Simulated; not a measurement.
# Mg3Bi3Ce3, a composed functional: a self-consistent calculation at fixed positions

Program: an electronic-structure code (development build), plane waves with its own PAW datasets. The cell is a known structure type with other elements put in, then strained and with its atoms displaced. It was generated, and needn't be a real material.

## Input

Lengths are in Å, energies in eV and positions fractional. Keys for the starting density, mixing and convergence are left out.

```yaml
crystal:
  lattice:
    - [3.76992, 6.759571, 0.055692]
    - [-3.955848, 6.866917, 0.033519]
    - [0.01357, 0.031522, 4.878541]
  atoms:
    - { symbol: Mg, position: [0.746248, 0.239996, 0.496972] }
    - { symbol: Mg, position: [0.230453, 0.012892, 0.500591] }
    - { symbol: Mg, position: [0.009364, 0.758121, 0.500038] }
    - { symbol: Bi, position: [0.996913, 0.995641, 0.992246] }
    - { symbol: Bi, position: [0.674236, 0.674975, 0.519686] }
    - { symbol: Bi, position: [0.322482, 0.342524, 0.507983] }
    - { symbol: Ce, position: [0.433545, 0.575727, 0.995941] }
    - { symbol: Ce, position: [0.563723, 0.003439, 0.985337] }
    - { symbol: Ce, position: [0.990677, 0.422435, 0.98927] }
kpoints:
  mp_grid: { grid: [3, 3, 4], shift: [0.0, 0.5, 0.5] }
magnetization:
  spin_polarized: false
scf:
  occupations: { method: gaussian, width: 0.0347 }
  lower_state_search: "off"
hamiltonian:
  pseudopotentials: { kind: paw }
  xc: { exchange: { rpbe: 0.21, b88: 0.79 }, correlation: lda }
basis:
  ecutwfc: 420
```

## Result

- Free energy: -63407.7428 eV per cell, -7045.3048 eV per atom (its zero depends on the PAW datasets)
- Energy extrapolated to zero smearing: -63407.7296 eV per cell
- Valence electrons: 111
- k-points at the start of the run: 18
- Spin: not polarised

Electrons near each atom are the smooth valence density's integral over a sphere (radii in Å: Mg 1.40, Bi 1.40, Ce 1.40). The spheres may overlap, only waves up to 11 Å⁻¹ are summed, and the values aren't ionic charges.

| Atom | Electrons |
|---|---|
| Mg 1 | 8.91 |
| Mg 2 | 8.91 |
| Mg 3 | 8.92 |
| Bi 4 | 13.03 |
| Bi 5 | 13.09 |
| Bi 6 | 13.09 |
| Ce 7 | 9.37 |
| Ce 8 | 9.38 |
| Ce 9 | 9.39 |

Long-wave Fourier components of the smooth valence density, as its integral over the cell times exp(-iG·r), in electrons:

| h k l | d, Å | Re | Im |
|---|---|---|---|
| 1 1 0 | 6.811 | 1.75 | 0.34 |
| 0 1 0 | 6.800 | 2.56 | 0.03 |
| 1 0 0 | 6.641 | 3.23 | 0.08 |
| 0 0 1 | 4.878 | -12.8 | 3.98 |
| 1 1 1 | 3.991 | 7.69 | -3.33 |
| 0 1 1 | 3.966 | 5.68 | -0.07 |
| 1 2 0 | 3.962 | 15.1 | -3.66 |
| 0 1 -1 | 3.961 | 7.11 | 0.47 |
| 1 0 1 | 3.953 | 4.32 | 0.47 |
| 1 1 -1 | 3.942 | 6.44 | -0.41 |
| 1 0 -1 | 3.910 | 5.66 | 1.60 |
| 2 1 0 | 3.868 | 15.7 | 3.38 |
| 1 -1 0 | 3.862 | 15.8 | -3.75 |
| 2 2 0 | 3.405 | 6.12 | 3.94 |

This state isn't known to be the ground state.
